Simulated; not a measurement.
# K4P4Zn2, RPBE: a self-consistent calculation at fixed positions

Program: an electronic-structure code (development build), plane waves with its own PAW datasets. The cell is a known structure type with other elements put in, at an estimated volume. It was generated, and needn't be a real material.

## Input

Lengths are in Å, energies in eV and positions fractional. Keys for the starting density, mixing and convergence are left out.

```yaml
crystal:
  lattice:
    - [0.0, 0.0, 6.393904]
    - [6.548839, -3.361662, 3.196952]
    - [6.548839, 3.361662, -3.196952]
  atoms:
    - { symbol: K, position: [0.30525, 0.05533, 0.66583] }
    - { symbol: K, position: [0.69475, 0.94467, 0.33417] }
    - { symbol: K, position: [0.19475, 0.66583, 0.05533] }
    - { symbol: K, position: [0.80525, 0.33417, 0.94467] }
    - { symbol: P, position: [0.2974, 0.81087, 0.40567] }
    - { symbol: P, position: [0.7026, 0.18913, 0.59433] }
    - { symbol: P, position: [0.2026, 0.40567, 0.81087] }
    - { symbol: P, position: [0.7974, 0.59433, 0.18913] }
    - { symbol: Zn, position: [0.25, 0.5, 0.5] }
    - { symbol: Zn, position: [0.75, 0.5, 0.5] }
kpoints:
  mp_grid: { grid: [4, 3, 3], shift: [0.5, 0.0, 0.0] }
magnetization:
  spin_polarized: false
scf:
  occupations: { method: methfessel_paxton, width: 0.0694 }
  lower_state_search: "off"
hamiltonian:
  pseudopotentials: { kind: paw }
  xc: rpbe
basis:
  ecutwfc: 420
```

## Result

- Free energy: -15853.5840 eV per cell, -1585.3584 eV per atom (its zero depends on the PAW datasets)
- Energy extrapolated to zero smearing: -15853.5833 eV per cell
- Valence electrons: 80
- k-points at the start of the run: 12
- Spin: not polarised

Electrons near each atom are the smooth valence density's integral over a sphere (radii in Å: K 1.40, P 1.39, Zn 1.40). The spheres may overlap, only waves up to 11 Å⁻¹ are summed, and the values aren't ionic charges.

| Atom | Electrons |
|---|---|
| K 1 | 7.88 |
| K 2 | 7.88 |
| K 3 | 7.88 |
| K 4 | 7.88 |
| P 5 | 4.25 |
| P 6 | 4.25 |
| P 7 | 4.25 |
| P 8 | 4.25 |
| Zn 9 | 11.25 |
| Zn 10 | 11.25 |

Long-wave Fourier components of the smooth valence density, as its integral over the cell times exp(-iG·r), in electrons:

| h k l | d, Å | Re | Im |
|---|---|---|---|
| 0 1 1 | 6.549 | 19.9 | 0.00 |
| 0 0 1 | 5.981 | -18.7 | 0.00 |
| 0 1 0 | 5.981 | -18.7 | 0.00 |
| 1 0 -2 | 3.782 | 12.2 | 0.00 |
| 1 1 1 | 3.782 | 12.2 | 0.00 |
| 1 2 0 | 3.782 | -12.2 | 0.00 |
| 1 -1 -1 | 3.782 | -12.2 | 0.00 |
| 0 1 2 | 3.662 | -24.0 | 0.00 |
| 0 2 1 | 3.662 | -24.0 | 0.00 |
| 0 1 -1 | 3.362 | -6.70 | 0.00 |
| 0 2 2 | 3.274 | -10.4 | 0.00 |
| 2 1 -1 | 3.197 | 12.2 | 0.00 |
| 0 0 2 | 2.991 | 18.3 | 0.00 |
| 0 2 0 | 2.991 | 18.3 | 0.00 |

This state isn't known to be the ground state.
